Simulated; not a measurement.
# Co2F6, r2SCAN: a self-consistent calculation at fixed positions

Program: an electronic-structure code (development build), plane waves with its own PAW datasets. The cell is a known structure type with other elements put in, at an estimated volume. It was generated, and needn't be a real material.

## Input

Lengths are in Å, energies in eV and positions fractional. Keys for the starting density, mixing and convergence are left out.

```yaml
crystal:
  lattice:
    - [2.183379, -1.57876, -3.97079]
    - [0.0, 2.694378, -3.97079]
    - [3.089829, 1.57876, 3.97079]
  atoms:
    - { symbol: Co, position: [0.0, 0.0, 0.0] }
    - { symbol: Co, position: [0.5, 0.5, 0.5] }
    - { symbol: F, position: [0.917, 0.583, 0.75] }
    - { symbol: F, position: [0.25, 0.917, 0.75] }
    - { symbol: F, position: [0.583, 0.25, 0.75] }
    - { symbol: F, position: [0.083, 0.417, 0.25] }
    - { symbol: F, position: [0.75, 0.083, 0.25] }
    - { symbol: F, position: [0.417, 0.75, 0.25] }
kpoints:
  mp_grid: { grid: [5, 5, 4], shift: [0.0, 0.0, 0.0] }
magnetization:
  spin_polarized: false
scf:
  occupations: { method: fermi_dirac }
  lower_state_search: "off"
hamiltonian:
  pseudopotentials: { kind: paw }
  xc: r2scan
total_charge: 2
basis:
  ecutwfc: 500
```

## Result

- Free energy: -15125.5299 eV per cell, -1890.6912 eV per atom (its zero depends on the PAW datasets)
- Energy extrapolated to zero smearing: -15125.3585 eV per cell
- Valence electrons: 74
- k-points at the start of the run: 33
- Spin: not polarised

Electrons near each atom are the smooth valence density's integral over a sphere (radii in Å: Co 1.39, F 0.96). The spheres may overlap, only waves up to 11 Å⁻¹ are summed, and the values aren't ionic charges.

| Atom | Electrons |
|---|---|
| Co 1 | 16.57 |
| Co 2 | 16.57 |
| F 3 | 6.52 |
| F 4 | 6.52 |
| F 5 | 6.52 |
| F 6 | 6.52 |
| F 7 | 6.52 |
| F 8 | 6.52 |

Long-wave Fourier components of the smooth valence density, as its integral over the cell times exp(-iG·r), in electrons:

| h k l | d, Å | Re | Im |
|---|---|---|---|
| 0 1 -1 | 3.536 | 25.9 | 0.00 |
| 1 0 -1 | 3.536 | 25.9 | 0.00 |
| 1 1 0 | 3.536 | 25.9 | 0.00 |
| 0 1 1 | 2.615 | 22.6 | 0.00 |
| 1 0 1 | 2.615 | 22.6 | 0.00 |
| 1 1 -2 | 2.615 | 22.6 | 0.00 |
| 2 1 -1 | 2.399 | 7.72 | 0.00 |
| 1 -1 0 | 2.399 | 7.72 | 0.00 |
| 1 2 -1 | 2.399 | 7.72 | 0.00 |
| 0 0 2 | 2.243 | -5.55 | 0.00 |
| 1 -1 1 | 2.116 | 21.5 | 0.00 |
| 1 -1 -1 | 2.116 | -21.5 | 0.00 |
| 2 1 0 | 2.116 | -21.5 | 0.00 |
| 1 2 0 | 2.116 | 21.5 | 0.00 |

This state isn't known to be the ground state.
